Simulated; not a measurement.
# C3Zn3Li3, a composed functional: a self-consistent calculation at fixed positions

Program: an electronic-structure code (development build), plane waves with its own PAW datasets. The cell is a known structure type with other elements put in, at an estimated volume. It was generated, and needn't be a real material.

## Input

Lengths are in Å, energies in eV and positions fractional. Keys for the starting density, mixing and convergence are left out.

```yaml
crystal:
  lattice:
    - [1.922951, 3.330645, 0.0]
    - [-1.922951, 3.330645, 0.0]
    - [0.0, 0.0, 8.420343]
  atoms:
    - { symbol: C, position: [0.0, 0.0, 0.0] }
    - { symbol: Zn, position: [0.0, 0.0, 0.29483] }
    - { symbol: Zn, position: [0.0, 0.0, 0.70517] }
    - { symbol: Li, position: [0.3333, 0.3334, 0.5] }
    - { symbol: Zn, position: [0.6667, 0.6666, 0.0] }
    - { symbol: Li, position: [0.3333, 0.3334, 0.16] }
    - { symbol: Li, position: [0.3334, 0.3333, 0.84] }
    - { symbol: C, position: [0.6667, 0.6666, 0.36328] }
    - { symbol: C, position: [0.6666, 0.6667, 0.63672] }
kpoints:
  mp_grid: { grid: [4, 4, 1], shift: [0, 0, 0] }
magnetization:
  spin_polarized: false
scf:
  occupations: { method: methfessel_paxton, width: 0.0281 }
hamiltonian:
  pseudopotentials: { kind: paw }
  xc:
    exchange: pbe
    correlation: pbe
    exx: { coeff: 0.182, omega: 0.206 }
basis:
  ecutwfc: 420
```

## Result

The hybrid ran on the mesh above. Its free energy and density were then corrected to a 5×5×2 mesh, by adding the change that a PBE run showed between the two meshes.

- Free energy: -11317.3619 eV per cell, -1257.4847 eV per atom (its zero depends on the PAW datasets)
- Valence electrons: 57
- k-points at the start of the run: 10
- Spin: not polarised

Electrons near each atom are the smooth valence density's integral over a sphere (radii in Å: C 1.06, Zn 1.40, Li 1.40). The spheres may overlap, only waves up to 11 Å⁻¹ are summed, and the values aren't ionic charges.

| Atom | Electrons |
|---|---|
| C 1 | 3.48 |
| Zn 2 | 11.26 |
| Zn 3 | 11.26 |
| Li 4 | 2.84 |
| Zn 5 | 11.36 |
| Li 6 | 2.95 |
| Li 7 | 2.95 |
| C 8 | 3.32 |
| C 9 | 3.32 |

Long-wave Fourier components of the smooth valence density, as its integral over the cell times exp(-iG·r), in electrons:

| h k l | d, Å | Re | Im |
|---|---|---|---|
| 0 0 1 | 8.420 | 4.07 | 0.00 |
| 0 0 2 | 4.210 | -4.22 | 0.00 |
| 0 1 0 | 3.331 | 10.5 | 7.04 |
| 1 0 0 | 3.331 | 10.5 | 7.04 |
| 1 1 0 | 3.331 | 10.5 | -7.07 |
| 0 1 1 | 3.097 | -5.07 | 4.62 |
| 0 1 -1 | 3.097 | -5.07 | 4.62 |
| 1 0 1 | 3.097 | -5.06 | 4.62 |
| 1 0 -1 | 3.097 | -5.06 | 4.62 |
| 1 1 1 | 3.097 | -5.06 | -4.60 |
| 1 1 -1 | 3.097 | -5.06 | -4.60 |
| 0 0 3 | 2.807 | 20.9 | 0.00 |
| 0 1 2 | 2.612 | -14.9 | 5.97 |
| 0 1 -2 | 2.612 | -14.9 | 5.98 |

This state isn't known to be the ground state.
